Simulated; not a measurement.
# SrTiO3, r2SCAN0: a self-consistent calculation at fixed positions

Program: an electronic-structure code (development build), plane waves with its own PAW datasets. The cell is strained, with displaced atoms. It was generated, and needn't be a real material.

## Input

Lengths are in Å, energies in eV and positions fractional. Keys for the starting density, mixing and convergence are left out.

```yaml
crystal:
  lattice:
    - [3.856889, 0.072305, 0.006531]
    - [0.072305, 3.951687, -0.070808]
    - [0.006531, -0.070808, 3.852477]
  atoms:
    - { symbol: Sr, position: [0.991554, 0.011042, 0.001544], spin: 0.0 }
    - { symbol: Ti, position: [0.494632, 0.501503, 0.500838], spin: 1.0 }
    - { symbol: O, position: [0.006216, 0.494099, 0.502945], spin: 0.0 }
    - { symbol: O, position: [0.502925, 0.996761, 0.50082], spin: 0.0 }
    - { symbol: O, position: [0.492061, 0.50761, 0.996712], spin: 0.0 }
kpoints:
  mp_grid: { grid: [3, 3, 3], shift: [0, 0, 0] }
magnetization:
  spin_polarized: true
scf:
  occupations: { method: fermi_dirac }
hamiltonian:
  pseudopotentials: { kind: paw }
  xc: r2scan0
basis:
  ecutwfc: 500
```

## Result

The hybrid ran on the mesh above. Its free energy and density were then corrected to a 5×5×5 mesh, by adding the change that an r2SCAN run showed between the two meshes.

- Free energy: -7771.8767 eV per cell, -1554.3753 eV per atom (its zero depends on the PAW datasets)
- Valence electrons: 40
- k-points at the start of the run: 14
- Spin: collinear, with every site's spin moment under 0.01 μB

Electrons near each atom are the smooth valence density's integral over a sphere (radii in Å: Sr 1.40, Ti 1.40, O 0.95). The spheres may overlap, only waves up to 11 Å⁻¹ are summed, and the values aren't ionic charges.

| Atom | Electrons |
|---|---|
| Sr 1 | 8.05 |
| Ti 2 | 12.06 |
| O 3 | 5.83 |
| O 4 | 5.80 |
| O 5 | 5.83 |

Long-wave Fourier components of the smooth valence density, as its integral over the cell times exp(-iG·r), in electrons:

| h k l | d, Å | Re | Im |
|---|---|---|---|
| 0 1 0 | 3.948 | -7.59 | -0.18 |
| 1 0 0 | 3.855 | -7.56 | -0.34 |
| 0 0 1 | 3.851 | -7.55 | 0.22 |
| 1 1 0 | 2.811 | 6.57 | 0.11 |
| 0 1 -1 | 2.808 | 6.56 | 0.15 |
| 1 0 1 | 2.730 | 6.36 | 0.21 |
| 1 0 -1 | 2.718 | 6.31 | 0.43 |
| 1 -1 0 | 2.708 | 6.26 | 1.70 |
| 0 1 1 | 2.708 | 6.28 | -0.29 |
| 1 1 -1 | 2.295 | 8.54 | -0.17 |
| 1 1 1 | 2.246 | 8.26 | -0.19 |
| 1 -1 1 | 2.245 | 8.20 | 0.05 |
| 1 -1 -1 | 2.187 | 7.87 | 0.06 |
| 0 2 0 | 1.974 | 15.9 | -0.33 |

This state isn't known to be the ground state. A hybrid can settle in a wrong state on a partly filled d or f shell, so these values are doubtful.
